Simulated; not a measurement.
# Be6I2Te6, a composed functional: a self-consistent calculation at fixed positions

Program: an electronic-structure code (development build), plane waves with its own PAW datasets. The cell is a known structure type with other elements put in, then strained and with its atoms displaced. It was generated, and needn't be a real material.

## Input

Lengths are in Å, energies in eV and positions fractional. Keys for the starting density, mixing and convergence are left out.

```yaml
crystal:
  lattice:
    - [8.854831, 0.359101, -0.158321]
    - [-4.116425, 7.800877, 0.221171]
    - [-0.076961, 0.079711, 4.626764]
  atoms:
    - { symbol: Be, position: [0.164433, 0.142128, 0.24685] }
    - { symbol: Be, position: [0.039055, 0.180889, 0.745054] }
    - { symbol: Be, position: [0.849681, 0.032679, 0.246823] }
    - { symbol: Be, position: [0.817653, 0.860015, 0.743442] }
    - { symbol: Be, position: [0.96299, 0.819717, 0.248956] }
    - { symbol: Be, position: [0.133441, 0.965314, 0.75074] }
    - { symbol: I, position: [0.665644, 0.325946, 0.255134] }
    - { symbol: I, position: [0.332148, 0.665569, 0.752121] }
    - { symbol: Te, position: [0.074054, 0.372962, 0.251254] }
    - { symbol: Te, position: [0.701819, 0.071022, 0.747226] }
    - { symbol: Te, position: [0.629365, 0.694398, 0.242441] }
    - { symbol: Te, position: [0.924819, 0.635711, 0.775805] }
    - { symbol: Te, position: [0.294949, 0.931173, 0.244635] }
    - { symbol: Te, position: [0.36743, 0.298887, 0.770454] }
kpoints:
  mp_grid: { grid: [3, 3, 4], shift: [0.0, 0.0, 0.5] }
magnetization:
  spin_polarized: false
scf:
  occupations: { method: methfessel_paxton, width: 0.1472 }
  lower_state_search: "off"
hamiltonian:
  pseudopotentials: { kind: paw }
  xc:
    exchange: { pbe: { weight: 1.0, kappa: 1.295, mu: 0.1763 } }
    correlation: lda
basis:
  ecutwfc: 420
```

## Result

- Free energy: -57670.8645 eV per cell, -4119.3475 eV per atom (its zero depends on the PAW datasets)
- Energy extrapolated to zero smearing: -57670.8613 eV per cell
- Valence electrons: 142
- k-points at the start of the run: 18
- Spin: not polarised

Electrons near each atom are the smooth valence density's integral over a sphere (radii in Å: Be 1.31, I 1.40, Te 1.40). The spheres may overlap, only waves up to 11 Å⁻¹ are summed, and the values aren't ionic charges.

| Atom | Electrons |
|---|---|
| Be 1 | 1.64 |
| Be 2 | 1.57 |
| Be 3 | 1.51 |
| Be 4 | 1.65 |
| Be 5 | 1.56 |
| Be 6 | 1.55 |
| I 7 | 15.09 |
| I 8 | 15.08 |
| Te 9 | 14.10 |
| Te 10 | 14.12 |
| Te 11 | 14.05 |
| Te 12 | 14.10 |
| Te 13 | 14.09 |
| Te 14 | 14.04 |

Long-wave Fourier components of the smooth valence density, as its integral over the cell times exp(-iG·r), in electrons:

| h k l | d, Å | Re | Im |
|---|---|---|---|
| 1 0 0 | 7.998 | -11.0 | -0.13 |
| 0 1 0 | 7.957 | -11.2 | -0.24 |
| 1 -1 0 | 7.471 | -10.2 | -0.29 |
| 1 1 0 | 4.718 | -3.47 | 1.14 |
| 0 0 1 | 4.622 | 4.02 | -0.24 |
| 2 -1 0 | 4.415 | -2.72 | -0.53 |
| 1 -2 0 | 4.394 | -5.42 | -2.41 |
| 0 1 1 | 4.063 | -8.80 | 1.76 |
| 1 0 -1 | 4.027 | -5.83 | -0.87 |
| 1 -1 -1 | 4.019 | 8.68 | -3.01 |
| 2 0 0 | 3.999 | -19.6 | -0.70 |
| 0 2 0 | 3.979 | -18.5 | -1.54 |
| 1 0 1 | 3.977 | 6.34 | -0.93 |
| 0 1 -1 | 3.934 | 5.70 | 0.88 |

This state isn't known to be the ground state.
